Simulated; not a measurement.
# Mg16S15, r2SCAN: a self-consistent calculation at fixed positions

Program: an electronic-structure code (development build), plane waves with its own PAW datasets. The cell is a crystal's, with a point defect. It was generated, and needn't be a real material.

## Input

Lengths are in Å, energies in eV and positions fractional. Keys for the starting density, mixing and convergence are left out.

```yaml
crystal:
  lattice:
    - [-5.26874009, 5.26874009, 5.26874009]
    - [5.26874009, -5.26874009, 5.26874009]
    - [5.26874009, 5.26874009, -5.26874009]
  atoms:
    - { symbol: Mg, position: [0.0, 0.0, 0.0], spin: 0.1667 }
    - { symbol: Mg, position: [0.0, 0.25, 0.75], spin: 0.1667 }
    - { symbol: Mg, position: [0.0, 0.5, 0.5] }
    - { symbol: Mg, position: [0.0, 0.75, 0.25] }
    - { symbol: Mg, position: [0.25, 0.0, 0.75], spin: 0.1667 }
    - { symbol: Mg, position: [0.25, 0.25, 0.5] }
    - { symbol: Mg, position: [0.25, 0.5, 0.25], spin: 0.1667 }
    - { symbol: Mg, position: [0.25, 0.75, 0.0] }
    - { symbol: Mg, position: [0.5, 0.0, 0.5] }
    - { symbol: Mg, position: [0.5, 0.25, 0.25], spin: 0.1667 }
    - { symbol: Mg, position: [0.5, 0.5, 0.0], spin: 0.1667 }
    - { symbol: Mg, position: [0.5, 0.75, 0.75] }
    - { symbol: Mg, position: [0.75, 0.0, 0.25] }
    - { symbol: Mg, position: [0.75, 0.25, 0.0] }
    - { symbol: Mg, position: [0.75, 0.5, 0.75] }
    - { symbol: Mg, position: [0.75, 0.75, 0.5] }
    - { symbol: S, position: [0.5, 0.5, 0.5] }
    - { symbol: S, position: [0.5, 0.75, 0.25] }
    - { symbol: S, position: [0.5, 0.0, 0.0] }
    - { symbol: S, position: [0.5, 0.25, 0.75] }
    - { symbol: S, position: [0.75, 0.5, 0.25] }
    - { symbol: S, position: [0.75, 0.75, 0.0] }
    - { symbol: S, position: [0.75, 0.0, 0.75] }
    - { symbol: S, position: [0.75, 0.25, 0.5] }
    - { symbol: S, position: [0.0, 0.5, 0.0] }
    - { symbol: S, position: [0.0, 0.75, 0.75] }
    - { symbol: S, position: [0.0, 0.0, 0.5] }
    - { symbol: S, position: [0.0, 0.25, 0.25] }
    - { symbol: S, position: [0.25, 0.5, 0.75] }
    - { symbol: S, position: [0.25, 0.75, 0.5] }
    - { symbol: S, position: [0.25, 0.0, 0.25] }
kpoints:
  mp_grid: { grid: [3, 3, 3], shift: [0.5, 0.5, 0.5] }
magnetization:
  spin_polarized: true
scf:
  occupations: { method: fermi_dirac, width: 0.0415 }
hamiltonian:
  pseudopotentials: { kind: paw }
  xc: r2scan
basis:
  ecutwfc: 500
total_charge: 1
```

## Result

- Free energy: -44465.8450 eV per cell, -1434.3821 eV per atom (its zero depends on the PAW datasets)
- Energy extrapolated to zero smearing: -44465.8450 eV per cell
- Valence electrons: 249
- k-points at the start of the run: 4
- Spin: collinear

Electrons near each atom are the smooth valence density's integral over a sphere (radii in Å: Mg 1.40, S 1.32). The spheres may overlap, only waves up to 11 Å⁻¹ are summed, and the values aren't ionic charges. The spin moments are the program's own, from other spheres that don't overlap.

| Atom | Electrons | Spin moment, μB |
|---|---|---|
| Mg 1 | 8.84 | -0.01 |
| Mg 2 | 8.84 | -0.01 |
| Mg 3 | 8.89 | 0.00 |
| Mg 4 | 8.89 | 0.00 |
| Mg 5 | 8.84 | -0.01 |
| Mg 6 | 8.89 | 0.00 |
| Mg 7 | 8.84 | -0.01 |
| Mg 8 | 8.89 | 0.00 |
| Mg 9 | 8.89 | 0.00 |
| Mg 10 | 8.84 | -0.01 |
| Mg 11 | 8.84 | -0.01 |
| Mg 12 | 8.89 | 0.00 |
| Mg 13 | 8.89 | 0.00 |
| Mg 14 | 8.89 | 0.00 |
| Mg 15 | 8.89 | 0.00 |
| Mg 16 | 8.89 | 0.00 |
| S 17 | 5.45 | -0.01 |
| S 18 | 5.45 | -0.01 |
| S 19 | 5.45 | -0.01 |
| S 20 | 5.45 | -0.01 |
| S 21 | 5.45 | -0.01 |
| S 22 | 5.46 | -0.01 |
| S 23 | 5.45 | -0.01 |
| S 24 | 5.46 | -0.01 |
| S 25 | 5.45 | -0.01 |
| S 26 | 5.45 | -0.01 |
| S 27 | 5.45 | -0.01 |
| S 28 | 5.45 | -0.01 |
| S 29 | 5.45 | -0.01 |
| S 30 | 5.46 | -0.01 |
| S 31 | 5.45 | -0.01 |

Long-wave Fourier components of the smooth valence density, as its integral over the cell times exp(-iG·r), in electrons:

| h k l | d, Å | Re | Im |
|---|---|---|---|
| 0 0 1 | 7.451 | -5.42 | 0.00 |
| 0 1 0 | 7.451 | 0.00 | 5.42 |
| 0 1 -1 | 7.451 | 0.00 | 5.42 |
| 1 0 0 | 7.451 | 0.00 | 5.42 |
| 1 0 -1 | 7.451 | 0.00 | 5.42 |
| 1 -1 0 | 7.451 | -5.42 | 0.00 |
| 1 1 -1 | 5.269 | 4.79 | 0.00 |
| 1 -1 1 | 5.269 | -4.79 | 0.00 |
| 1 -1 -1 | 5.269 | -4.79 | 0.00 |
| 0 1 1 | 4.302 | 0.00 | 4.24 |
| 0 1 -2 | 4.302 | 0.00 | 4.24 |
| 0 2 -1 | 4.302 | 4.24 | 0.00 |
| 1 0 1 | 4.302 | 0.00 | 4.24 |
| 1 0 -2 | 4.302 | 0.00 | 4.24 |

This state isn't known to be the ground state.
